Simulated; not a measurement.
# CoTiSn, PBE: a self-consistent calculation at fixed positions

Program: an electronic-structure code (development build), plane waves with its own PAW datasets. The cell is a crystal's, with a point defect. It was generated, and needn't be a real material.

## Input

Lengths are in Å, energies in eV and positions fractional. Keys for the starting density, mixing and convergence are left out.

```yaml
crystal:
  lattice:
    - [0.082315, 3.024325, 3.254645]
    - [3.021477, 0.141673, 3.195287]
    - [3.056847, 3.000337, 0.106303]
  atoms:
    - { symbol: Co, position: [0.180262, 0.226964, 0.264894] }
    - { symbol: Ti, position: [0.020023, 0.997521, 0.929329] }
    - { symbol: Sn, position: [0.53431, 0.461126, 0.48092] }
kpoints:
  mp_grid: { grid: [5, 5, 5], shift: [0.0, 0.5, 0.0] }
magnetization:
  spin_polarized: false
scf:
  occupations: { method: fermi_dirac }
  lower_state_search: "off"
hamiltonian:
  pseudopotentials: { kind: paw }
  xc: pbe
basis:
  ecutwfc: 420
```

## Result

- Free energy: -13650.2286 eV per cell, -4550.0762 eV per atom (its zero depends on the PAW datasets)
- Energy extrapolated to zero smearing: -13650.1711 eV per cell
- Valence electrons: 43
- k-points at the start of the run: 63
- Spin: not polarised

Electrons near each atom are the smooth valence density's integral over a sphere (radii in Å: Co 1.39, Ti 1.40, Sn 1.40). The spheres may overlap, only waves up to 11 Å⁻¹ are summed, and the values aren't ionic charges.

| Atom | Electrons |
|---|---|
| Co 1 | 17.07 |
| Ti 2 | 10.86 |
| Sn 3 | 12.54 |

Long-wave Fourier components of the smooth valence density, as its integral over the cell times exp(-iG·r), in electrons:

| h k l | d, Å | Re | Im |
|---|---|---|---|
| 1 1 1 | 3.629 | -8.02 | 13.5 |
| 1 0 0 | 3.497 | 4.89 | -11.3 |
| 0 0 1 | 3.468 | -3.16 | -11.1 |
| 0 1 0 | 3.407 | 1.14 | -15.4 |
| 1 1 0 | 3.168 | 5.23 | -7.78 |
| 0 1 1 | 2.996 | 1.46 | 5.50 |
| 1 0 1 | 2.937 | 2.92 | -2.76 |
| 2 1 1 | 2.214 | 17.5 | 9.01 |
| 1 2 1 | 2.192 | 18.8 | 10.2 |
| 1 0 -1 | 2.162 | 18.6 | 0.43 |
| 1 1 2 | 2.139 | 18.5 | 9.01 |
| 0 1 -1 | 2.098 | 19.8 | 0.92 |
| 1 -1 0 | 2.057 | 19.2 | -0.27 |
| 2 2 1 | 1.932 | 7.77 | -4.14 |

This state isn't known to be the ground state.
